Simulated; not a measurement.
# Rh2Co2Se4, PBE with spin-orbit coupling: a self-consistent calculation at fixed positions

Program: an electronic-structure code (development build), plane waves with its own PAW datasets. The cell is a known structure type with other elements put in, at an estimated volume. It was generated, and needn't be a real material.

## Input

Lengths are in Å, energies in eV and positions fractional. Keys for the starting density, mixing and convergence are left out.

```yaml
crystal:
  lattice:
    - [4.2482, 0.0, 0.0]
    - [0.0, 8.302243, 0.0]
    - [-0.031864, 0.0, 4.245292]
  atoms:
    - { symbol: Rh, position: [0.75, 0.1976, 0.75] }
    - { symbol: Rh, position: [0.25, 0.8024, 0.25] }
    - { symbol: Co, position: [0.75, 0.5938, 0.75] }
    - { symbol: Co, position: [0.25, 0.4062, 0.25] }
    - { symbol: Se, position: [0.75, 0.849, 0.75] }
    - { symbol: Se, position: [0.25, 0.151, 0.25] }
    - { symbol: Se, position: [0.75, 0.5, 0.25] }
    - { symbol: Se, position: [0.25, 0.5, 0.75] }
kpoints:
  mp_grid: { grid: [4, 2, 4], shift: [0.5, 0.5, 0.0] }
magnetization:
  noncollinear: true
  spin_orbit: true
scf:
  occupations: { method: fermi_dirac }
hamiltonian:
  pseudopotentials: { kind: paw_fr }
  xc: pbe
basis:
  ecutwfc: 420
```

## Result

- Free energy: -44935.0778 eV per cell, -5616.8847 eV per atom (its zero depends on the PAW datasets)
- Energy extrapolated to zero smearing: -44934.9329 eV per cell
- Valence electrons: 132
- k-points at the start of the run: 8
- Spin: spinor wavefunctions, with every site's spin moment under 0.01 μB

Electrons near each atom are the smooth valence density's integral over a sphere (radii in Å: Rh 1.40, Co 1.39, Se 1.40). The spheres may overlap, only waves up to 11 Å⁻¹ are summed, and the values aren't ionic charges.

| Atom | Electrons |
|---|---|
| Rh 1 | 15.72 |
| Rh 2 | 15.72 |
| Co 3 | 17.55 |
| Co 4 | 17.55 |
| Se 5 | 15.02 |
| Se 6 | 15.02 |
| Se 7 | 15.48 |
| Se 8 | 15.48 |

Long-wave Fourier components of the smooth valence density, as its integral over the cell times exp(-iG·r), in electrons:

| h k l | d, Å | Re | Im |
|---|---|---|---|
| 0 1 0 | 8.302 | -29.2 | 0.00 |
| 0 2 0 | 4.151 | 7.52 | 0.00 |
| 1 1 0 | 3.782 | -11.7 | 0.00 |
| 1 -1 0 | 3.782 | 11.7 | 0.00 |
| 0 1 1 | 3.780 | -11.7 | 0.00 |
| 0 1 -1 | 3.780 | 11.7 | 0.00 |
| 1 0 -1 | 3.014 | 46.6 | 0.00 |
| 1 0 1 | 2.992 | -46.4 | 0.00 |
| 1 2 0 | 2.969 | 15.9 | 0.00 |
| 1 -2 0 | 2.969 | -15.9 | 0.00 |
| 0 2 1 | 2.968 | 15.9 | 0.00 |
| 0 2 -1 | 2.968 | -15.9 | 0.00 |
| 1 1 -1 | 2.833 | 19.2 | 0.00 |
| 1 -1 -1 | 2.833 | 19.2 | 0.00 |

This state isn't known to be the ground state.
